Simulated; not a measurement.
# K4ZnAs2, a composed functional: a self-consistent calculation at fixed positions

Program: an electronic-structure code (development build), plane waves with its own PAW datasets. The cell matches entry 8102969 of the Crystallography Open Database, at 1.041 times its volume per atom.

## Input

Lengths are in Å, energies in eV and positions fractional. Keys for the starting density, mixing and convergence are left out.

```yaml
crystal:
  lattice:
    - [5.829857, 0.0, 0.0]
    - [2.914523, 5.049506, 0.0]
    - [2.914797, 1.683169, 9.075126]
  atoms:
    - { symbol: K, position: [0.7912, 0.7912, 0.6264] }
    - { symbol: K, position: [0.2088, 0.2088, 0.3736] }
    - { symbol: K, position: [0.61521, 0.61521, 0.15437] }
    - { symbol: K, position: [0.38479, 0.38479, 0.84563] }
    - { symbol: Zn, position: [0.0, 0.0, 0.0] }
    - { symbol: As, position: [0.91465, 0.91465, 0.25605] }
    - { symbol: As, position: [0.08535, 0.08535, 0.74395] }
kpoints:
  mp_grid: { grid: [4, 4, 2], shift: [0.0, 0.0, 0.5] }
magnetization:
  spin_polarized: false
scf:
  occupations: { method: fermi_dirac, width: 0.0173 }
  lower_state_search: "off"
hamiltonian:
  pseudopotentials: { kind: paw }
  xc:
    exchange: { pbe: { weight: 1.0, kappa: 0.723, mu: 0.2368 } }
    correlation: pbesol
basis:
  ecutwfc: 420
```

## Result

- Free energy: -19249.8390 eV per cell, -2749.9770 eV per atom (its zero depends on the PAW datasets)
- Energy extrapolated to zero smearing: -19249.8390 eV per cell
- Valence electrons: 78
- k-points at the start of the run: 16
- Spin: not polarised

Electrons near each atom are the smooth valence density's integral over a sphere (radii in Å: K 1.40, Zn 1.40, As 1.40). The spheres may overlap, only waves up to 11 Å⁻¹ are summed, and the values aren't ionic charges.

| Atom | Electrons |
|---|---|
| K 1 | 7.84 |
| K 2 | 7.84 |
| K 3 | 7.82 |
| K 4 | 7.82 |
| Zn 5 | 11.33 |
| As 6 | 14.00 |
| As 7 | 14.00 |

Long-wave Fourier components of the smooth valence density, as its integral over the cell times exp(-iG·r), in electrons:

| h k l | d, Å | Re | Im |
|---|---|---|---|
| 0 0 1 | 9.075 | 8.11 | 0.00 |
| 0 1 0 | 4.965 | 25.9 | 0.00 |
| 1 0 0 | 4.965 | 25.9 | 0.00 |
| 1 1 1 | 4.964 | 25.9 | 0.00 |
| 0 1 1 | 4.734 | 12.3 | 0.00 |
| 1 0 1 | 4.734 | 12.3 | 0.00 |
| 1 1 0 | 4.734 | 12.3 | 0.00 |
| 0 0 2 | 4.538 | -20.4 | 0.00 |
| 0 1 -1 | 4.055 | -9.16 | 0.00 |
| 1 0 -1 | 4.055 | -9.16 | 0.00 |
| 1 1 2 | 4.055 | -9.16 | 0.00 |
| 0 1 2 | 3.703 | 10.7 | 0.00 |
| 1 0 2 | 3.702 | 10.7 | 0.00 |
| 1 1 -1 | 3.702 | 10.7 | 0.00 |

This state isn't known to be the ground state.
